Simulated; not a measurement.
# Br2Mo6Se6, a composed functional: a self-consistent calculation at fixed positions

Program: an electronic-structure code (development build), plane waves with its own PAW datasets. The cell is a known structure type with other elements put in, at an estimated volume. It was generated, and needn't be a real material.

## Input

Lengths are in Å, energies in eV and positions fractional. Keys for the starting density, mixing and convergence are left out.

```yaml
crystal:
  lattice:
    - [6.656013, 0.0, 0.0]
    - [-0.514119, 6.636126, 0.0]
    - [-0.514119, -0.55549, 6.61284]
  atoms:
    - { symbol: Br, position: [0.18894, 0.18894, 0.18894] }
    - { symbol: Br, position: [0.81106, 0.81106, 0.81106] }
    - { symbol: Mo, position: [0.22024, 0.40792, 0.54803] }
    - { symbol: Mo, position: [0.54803, 0.22024, 0.40792] }
    - { symbol: Mo, position: [0.40792, 0.54803, 0.22024] }
    - { symbol: Mo, position: [0.77976, 0.59208, 0.45197] }
    - { symbol: Mo, position: [0.45197, 0.77976, 0.59208] }
    - { symbol: Mo, position: [0.59208, 0.45197, 0.77976] }
    - { symbol: Se, position: [0.37551, 0.13347, 0.7199] }
    - { symbol: Se, position: [0.7199, 0.37551, 0.13347] }
    - { symbol: Se, position: [0.13347, 0.7199, 0.37551] }
    - { symbol: Se, position: [0.62449, 0.86653, 0.2801] }
    - { symbol: Se, position: [0.2801, 0.62449, 0.86653] }
    - { symbol: Se, position: [0.86653, 0.2801, 0.62449] }
kpoints:
  mp_grid: { grid: [3, 3, 3], shift: [0.0, 0.0, 0.0] }
magnetization:
  spin_polarized: false
scf:
  occupations: { method: fermi_dirac }
  lower_state_search: "off"
hamiltonian:
  pseudopotentials: { kind: paw }
  xc: { exchange: b88, correlation: lyp }
basis:
  ecutwfc: 420
```

## Result

- Free energy: -68291.0558 eV per cell, -4877.9326 eV per atom (its zero depends on the PAW datasets)
- Energy extrapolated to zero smearing: -68290.9366 eV per cell
- Valence electrons: 194
- k-points at the start of the run: 6
- Spin: not polarised

Electrons near each atom are the smooth valence density's integral over a sphere (radii in Å: Br 1.40, Mo 1.40, Se 1.40). The spheres may overlap, only waves up to 11 Å⁻¹ are summed, and the values aren't ionic charges.

| Atom | Electrons |
|---|---|
| Br 1 | 6.17 |
| Br 2 | 6.17 |
| Mo 3 | 12.97 |
| Mo 4 | 12.97 |
| Mo 5 | 12.97 |
| Mo 6 | 12.97 |
| Mo 7 | 12.97 |
| Mo 8 | 12.97 |
| Se 9 | 15.39 |
| Se 10 | 15.39 |
| Se 11 | 15.39 |
| Se 12 | 15.39 |
| Se 13 | 15.39 |
| Se 14 | 15.39 |

Long-wave Fourier components of the smooth valence density, as its integral over the cell times exp(-iG·r), in electrons:

| h k l | d, Å | Re | Im |
|---|---|---|---|
| 0 1 0 | 6.613 | -41.5 | 0.00 |
| 0 0 1 | 6.613 | -41.5 | 0.00 |
| 1 0 0 | 6.613 | -41.5 | 0.00 |
| 0 1 -1 | 4.885 | -15.1 | 0.00 |
| 1 0 -1 | 4.885 | -15.1 | 0.00 |
| 1 -1 0 | 4.885 | -15.1 | 0.00 |
| 0 1 1 | 4.492 | 13.0 | 0.00 |
| 1 0 1 | 4.492 | 13.0 | 0.00 |
| 1 1 0 | 4.492 | 13.0 | 0.00 |
| 1 1 -1 | 3.929 | 11.4 | 0.00 |
| 1 -1 1 | 3.929 | 11.4 | 0.00 |
| 1 -1 -1 | 3.929 | 11.4 | 0.00 |
| 1 1 1 | 3.534 | 26.5 | 0.00 |
| 0 2 0 | 3.306 | -23.5 | 0.00 |

This state isn't known to be the ground state.
